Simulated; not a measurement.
# KF3Co, HSE06: a self-consistent calculation at fixed positions

Program: an electronic-structure code (development build), plane waves with its own PAW datasets. The cell is strained, with displaced atoms. It was generated, and needn't be a real material.

## Input

Lengths are in Å, energies in eV and positions fractional. Keys for the starting density, mixing and convergence are left out.

```yaml
crystal:
  lattice:
    - [4.197037, -0.049088, 0.035434]
    - [-0.049088, 4.196413, -0.01405]
    - [0.035434, -0.01405, 4.108319]
  atoms:
    - { symbol: K, position: [0.028821, 0.997527, 0.977831] }
    - { symbol: F, position: [0.972648, 0.483784, 0.484479] }
    - { symbol: F, position: [0.467812, 0.008569, 0.492325] }
    - { symbol: F, position: [0.479161, 0.478138, 0.980664] }
    - { symbol: Co, position: [0.53349, 0.467644, 0.504792], spin: 3.0 }
kpoints:
  mp_grid: { grid: [3, 3, 3], shift: [0, 0, 0] }
magnetization:
  spin_polarized: true
scf:
  occupations: { method: methfessel_paxton, width: 0.0172 }
hamiltonian:
  pseudopotentials: { kind: paw }
  xc: hse06
basis:
  ecutwfc: 420
```

## Result

The hybrid ran on the mesh above. Its free energy and density were then corrected to a 4×4×5 mesh, by adding the change that a PBE run showed between the two meshes.

- Free energy: -9091.7829 eV per cell, -1818.3566 eV per atom (its zero depends on the PAW datasets)
- Valence electrons: 47
- k-points at the start of the run: 14
- Spin: collinear
- Total spin moment of the cell: about 3.0 μB

Electrons near each atom are the smooth valence density's integral over a sphere (radii in Å: K 1.40, F 0.96, Co 1.39). The spheres may overlap, only waves up to 11 Å⁻¹ are summed, and the values aren't ionic charges. The spin moments are the program's own, from other spheres that don't overlap.

| Atom | Electrons | Spin moment, μB |
|---|---|---|
| K 1 | 7.81 | 0.00 |
| F 2 | 6.78 | 0.06 |
| F 3 | 6.76 | 0.05 |
| F 4 | 6.76 | 0.05 |
| Co 5 | 16.54 | 2.53 |

Long-wave Fourier components of the smooth valence density, as its integral over the cell times exp(-iG·r), in electrons:

| h k l | d, Å | Re | Im |
|---|---|---|---|
| 1 0 0 | 4.196 | -13.7 | 0.77 |
| 0 1 0 | 4.196 | -13.6 | -4.59 |
| 0 0 1 | 4.108 | -14.0 | 1.15 |
| 1 -1 0 | 3.002 | 11.0 | -7.86 |
| 1 0 1 | 2.960 | 11.7 | -4.66 |
| 0 1 -1 | 2.945 | 11.4 | 2.75 |
| 1 1 0 | 2.933 | 11.7 | -1.76 |
| 0 1 1 | 2.926 | 11.5 | 2.58 |
| 1 0 -1 | 2.911 | 11.2 | -3.37 |
| 1 -1 1 | 2.443 | 8.21 | 7.42 |
| 1 -1 -1 | 2.405 | 7.77 | 3.10 |
| 1 1 1 | 2.395 | 6.51 | 4.82 |
| 1 1 -1 | 2.379 | 6.87 | 0.58 |
| 2 0 0 | 2.098 | 24.1 | -1.06 |

This state isn't known to be the ground state. A hybrid can settle in a wrong state on a partly filled d or f shell, so these values are doubtful.
